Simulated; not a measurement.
# FeAlF5Li, r2SCAN: a self-consistent calculation at fixed positions

Program: an electronic-structure code (development build), plane waves with its own PAW datasets. The cell is a crystal's, with a point defect. It was generated, and needn't be a real material.

## Input

Lengths are in Å, energies in eV and positions fractional. Keys for the starting density, mixing and convergence are left out.

```yaml
crystal:
  lattice:
    - [0.011504, -0.042513, 3.702116]
    - [3.94921, -3.420443, 1.900135]
    - [3.896645, 3.371269, -1.87611]
  atoms:
    - { symbol: Fe, position: [0.999914, 0.006569, 0.993833] }
    - { symbol: Al, position: [0.974619, 0.510421, 0.465635] }
    - { symbol: F, position: [0.999223, 0.759428, 0.754394] }
    - { symbol: F, position: [0.059122, 0.224979, 0.284802] }
    - { symbol: F, position: [0.416831, 0.518696, 0.497468] }
    - { symbol: F, position: [0.724439, 0.787822, 0.221544] }
    - { symbol: F, position: [0.257488, 0.242348, 0.77557] }
    - { symbol: Li, position: [0.327214, 0.953864, 0.523248] }
kpoints:
  mp_grid: { grid: [6, 4, 4], shift: [0.5, 0.0, 0.0] }
magnetization:
  spin_polarized: false
scf:
  occupations: { method: fermi_dirac, width: 0.0596 }
  lower_state_search: "off"
hamiltonian:
  pseudopotentials: { kind: paw }
  xc: r2scan
total_charge: -1
basis:
  ecutwfc: 500
```

## Result

- Free energy: -9276.3655 eV per cell, -1159.5457 eV per atom (its zero depends on the PAW datasets)
- Energy extrapolated to zero smearing: -9276.3334 eV per cell
- Valence electrons: 58
- k-points at the start of the run: 48
- Spin: not polarised

Electrons near each atom are the smooth valence density's integral over a sphere (radii in Å: Fe 1.40, Al 1.40, F 0.96, Li 1.40). The spheres may overlap, only waves up to 11 Å⁻¹ are summed, and the values aren't ionic charges.

| Atom | Electrons |
|---|---|
| Fe 1 | 15.68 |
| Al 2 | 4.40 |
| F 3 | 6.79 |
| F 4 | 6.83 |
| F 5 | 6.89 |
| F 6 | 6.79 |
| F 7 | 6.76 |
| Li 8 | 3.55 |

Long-wave Fourier components of the smooth valence density, as its integral over the cell times exp(-iG·r), in electrons:

| h k l | d, Å | Re | Im |
|---|---|---|---|
| 0 1 0 | 5.147 | 11.7 | 0.84 |
| 0 0 1 | 5.085 | 4.92 | 0.67 |
| 0 1 1 | 3.923 | 18.0 | -0.96 |
| 0 1 -1 | 3.374 | 16.8 | 0.40 |
| 1 1 0 | 3.355 | 4.11 | 0.47 |
| 1 0 -1 | 3.340 | 6.87 | 3.60 |
| 1 1 -1 | 3.276 | 16.5 | -1.30 |
| 1 0 0 | 3.215 | 16.5 | -6.59 |
| 0 2 0 | 2.574 | -2.28 | -0.31 |
| 0 0 2 | 2.542 | -1.75 | 2.81 |
| 1 2 0 | 2.529 | -5.68 | -2.91 |
| 1 0 -2 | 2.501 | -6.29 | -5.55 |
| 1 -1 -1 | 2.487 | -2.83 | -0.60 |
| 1 1 1 | 2.486 | -4.00 | 2.03 |

This state isn't known to be the ground state.
